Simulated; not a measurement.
# PdCl6Rb2, PBE: a self-consistent calculation at fixed positions

Program: an electronic-structure code (development build), plane waves with its own PAW datasets. The cell is a known structure type with other elements put in, then strained and with its atoms displaced. It was generated, and needn't be a real material.

## Input

Lengths are in Å, energies in eV and positions fractional. Keys for the starting density, mixing and convergence are left out.

```yaml
crystal:
  lattice:
    - [0.029952, 5.163013, 4.931374]
    - [5.119035, -0.068965, 5.030291]
    - [5.036022, 5.178917, 0.014048]
  atoms:
    - { symbol: Pd, position: [0.022946, 0.998641, 0.997619] }
    - { symbol: Cl, position: [0.797362, 0.223166, 0.181655] }
    - { symbol: Cl, position: [0.235712, 0.76557, 0.21291] }
    - { symbol: Cl, position: [0.228124, 0.761671, 0.795909] }
    - { symbol: Cl, position: [0.766463, 0.230223, 0.792806] }
    - { symbol: Cl, position: [0.238386, 0.203079, 0.765761] }
    - { symbol: Cl, position: [0.790343, 0.811581, 0.20218] }
    - { symbol: Rb, position: [0.221496, 0.232969, 0.241591] }
    - { symbol: Rb, position: [0.7286, 0.769846, 0.748355] }
kpoints:
  mp_grid: { grid: [3, 3, 3], shift: [0.0, 0.5, 0.0] }
magnetization:
  spin_polarized: false
scf:
  occupations: { method: fermi_dirac }
  lower_state_search: "off"
hamiltonian:
  pseudopotentials: { kind: paw }
  xc: pbe
basis:
  ecutwfc: 420
```

## Result

- Free energy: -19993.0877 eV per cell, -2221.4542 eV per atom (its zero depends on the PAW datasets)
- Energy extrapolated to zero smearing: -19993.0872 eV per cell
- Valence electrons: 78
- k-points at the start of the run: 14
- Spin: not polarised

Electrons near each atom are the smooth valence density's integral over a sphere (radii in Å: Pd 1.40, Cl 1.28, Rb 1.40). The spheres may overlap, only waves up to 11 Å⁻¹ are summed, and the values aren't ionic charges.

| Atom | Electrons |
|---|---|
| Pd 1 | 18.33 |
| Cl 2 | 6.43 |
| Cl 3 | 6.26 |
| Cl 4 | 6.29 |
| Cl 5 | 6.18 |
| Cl 6 | 6.42 |
| Cl 7 | 6.42 |
| Rb 8 | 7.44 |
| Rb 9 | 7.44 |

Long-wave Fourier components of the smooth valence density, as the integral over the cell of the density times exp(-iG·r), in electrons:

| h k l | d, Å | Re | Im |
|---|---|---|---|
| 0 1 0 | 5.961 | 24.1 | 0.02 |
| 1 1 1 | 5.856 | 22.7 | -2.27 |
| 0 0 1 | 5.831 | 25.3 | 0.77 |
| 1 0 0 | 5.805 | 21.3 | -2.57 |
| 1 0 1 | 5.205 | 13.8 | -4.19 |
| 0 1 1 | 5.061 | 14.2 | -0.56 |
| 1 1 0 | 4.972 | 14.4 | -2.89 |
| 1 -1 0 | 3.647 | 14.7 | 0.56 |
| 0 1 -1 | 3.625 | 15.9 | 0.17 |
| 1 1 2 | 3.611 | 16.5 | 0.74 |
| 1 2 1 | 3.587 | 15.9 | 0.11 |
| 2 1 1 | 3.566 | 14.4 | 0.67 |
| 1 0 -1 | 3.508 | 15.8 | 1.91 |
| 1 -1 1 | 3.147 | 10.4 | -1.46 |

This state isn't known to be the ground state.
